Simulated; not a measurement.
# S2TlRu2, r2SCAN: a self-consistent calculation at fixed positions

Program: an electronic-structure code (development build), plane waves with its own PAW datasets. The cell is a known structure type with other elements put in, then strained and with its atoms displaced. It was generated, and needn't be a real material.

## Input

Lengths are in Å, energies in eV and positions fractional. Keys for the starting density, mixing and convergence are left out.

```yaml
crystal:
  lattice:
    - [-0.091478, 3.681816, 0.039035]
    - [3.829323, -0.091478, 0.071879]
    - [1.744454, 1.727574, -6.424872]
  atoms:
    - { symbol: S, position: [0.352266, 0.359874, 0.300741] }
    - { symbol: S, position: [0.626455, 0.729412, 0.693613] }
    - { symbol: Tl, position: [0.950211, 0.972682, 0.012144] }
    - { symbol: Ru, position: [0.776181, 0.240877, 0.509767] }
    - { symbol: Ru, position: [0.25619, 0.806475, 0.463265] }
kpoints:
  mp_grid: { grid: [5, 5, 3], shift: [0.0, 0.0, 0.0] }
magnetization:
  spin_polarized: false
scf:
  occupations: { method: fermi_dirac }
  lower_state_search: "off"
hamiltonian:
  pseudopotentials: { kind: paw }
  xc: r2scan
basis:
  ecutwfc: 500
```

## Result

- Free energy: -25051.9904 eV per cell, -5010.3981 eV per atom (its zero depends on the PAW datasets)
- Energy extrapolated to zero smearing: -25051.9604 eV per cell
- Valence electrons: 57
- k-points at the start of the run: 38
- Spin: not polarised

Electrons near each atom are the smooth valence density's integral over a sphere (radii in Å: S 1.32, Tl 1.40, Ru 1.40). The spheres may overlap, only waves up to 11 Å⁻¹ are summed, and the values aren't ionic charges.

| Atom | Electrons |
|---|---|
| S 1 | 6.07 |
| S 2 | 5.93 |
| Tl 3 | 11.21 |
| Ru 4 | 15.95 |
| Ru 5 | 15.87 |

Long-wave Fourier components of the smooth valence density, as its integral over the cell times exp(-iG·r), in electrons:

| h k l | d, Å | Re | Im |
|---|---|---|---|
| 0 0 1 | 6.476 | -20.3 | -3.28 |
| 0 1 0 | 3.706 | 10.2 | 1.48 |
| 0 1 1 | 3.629 | 1.99 | 2.14 |
| 1 0 0 | 3.559 | 4.82 | 2.07 |
| 1 0 1 | 3.517 | -0.03 | 1.69 |
| 0 0 2 | 3.238 | 22.3 | 2.06 |
| 0 1 -1 | 2.919 | 4.77 | 1.73 |
| 1 0 -1 | 2.831 | 11.8 | 2.35 |
| 0 1 2 | 2.809 | 8.83 | -0.88 |
| 1 0 2 | 2.769 | 16.8 | 1.87 |
| 1 -1 0 | 2.719 | -6.96 | 1.54 |
| 1 1 1 | 2.588 | -7.32 | 4.29 |
| 1 -1 1 | 2.517 | 18.3 | 1.49 |
| 1 -1 -1 | 2.497 | 21.2 | 0.53 |

This state isn't known to be the ground state.
